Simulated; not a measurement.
# Ni4Li2Sn2, PBE: a self-consistent calculation at fixed positions

Program: an electronic-structure code (development build), plane waves with its own PAW datasets. The cell is strained, with displaced atoms. It was generated, and needn't be a real material.

## Input

Lengths are in Å, energies in eV and positions fractional. Keys for the starting density, mixing and convergence are left out.

```yaml
crystal:
  lattice:
    - [-3.035131, 5.942224, 2.961164]
    - [2.976561, -0.040373, 2.98334]
    - [2.923731, 2.909184, 0.012457]
  atoms:
    - { symbol: Ni, position: [0.126803, 0.38026, 0.243479] }
    - { symbol: Ni, position: [0.619217, 0.856861, 0.268274] }
    - { symbol: Ni, position: [0.373527, 0.163451, 0.736822] }
    - { symbol: Ni, position: [0.87635, 0.637271, 0.737611] }
    - { symbol: Li, position: [0.243409, 0.75559, 0.504211] }
    - { symbol: Li, position: [0.747235, 0.255935, 0.490478] }
    - { symbol: Sn, position: [0.994102, 0.99154, 0.004118] }
    - { symbol: Sn, position: [0.491413, 0.510215, 0.023944] }
kpoints:
  mp_grid: { grid: [3, 5, 5], shift: [0.0, 0.5, 0.5] }
magnetization:
  spin_polarized: false
scf:
  occupations: { method: cold, width: 0.0165 }
  lower_state_search: "off"
hamiltonian:
  pseudopotentials: { kind: paw }
  xc: pbe
basis:
  ecutwfc: 420
```

## Result

- Free energy: -35818.4975 eV per cell, -4477.3122 eV per atom (its zero depends on the PAW datasets)
- Energy extrapolated to zero smearing: -35818.4975 eV per cell
- Valence electrons: 106
- k-points at the start of the run: 38
- Spin: not polarised

Electrons near each atom are the smooth valence density's integral over a sphere (radii in Å: Ni 1.38, Li 1.40, Sn 1.40). The spheres may overlap, only waves up to 11 Å⁻¹ are summed, and the values aren't ionic charges.

| Atom | Electrons |
|---|---|
| Ni 1 | 17.78 |
| Ni 2 | 17.79 |
| Ni 3 | 17.81 |
| Ni 4 | 17.77 |
| Li 5 | 3.36 |
| Li 6 | 3.32 |
| Sn 7 | 12.72 |
| Sn 8 | 12.72 |

Long-wave Fourier components of the smooth valence density, as its integral over the cell times exp(-iG·r), in electrons:

| h k l | d, Å | Re | Im |
|---|---|---|---|
| 1 0 0 | 6.887 | -0.28 | -1.00 |
| 0 1 0 | 3.597 | -3.57 | 1.16 |
| 0 1 1 | 3.555 | 1.47 | 0.38 |
| 1 0 1 | 3.531 | 1.49 | 0.12 |
| 1 -1 0 | 3.461 | 19.5 | 1.10 |
| 2 0 0 | 3.443 | 14.7 | 1.45 |
| 1 1 1 | 3.398 | 11.0 | -0.75 |
| 0 0 1 | 3.379 | 10.4 | -1.63 |
| 1 1 0 | 2.971 | -33.8 | 3.50 |
| 1 -1 -1 | 2.964 | -34.4 | 0.05 |
| 2 0 1 | 2.949 | -34.2 | -1.54 |
| 2 -1 0 | 2.753 | -1.98 | -2.77 |
| 2 1 1 | 2.709 | 2.11 | 1.81 |
| 1 0 -1 | 2.700 | 1.77 | -2.91 |

This state isn't known to be the ground state.
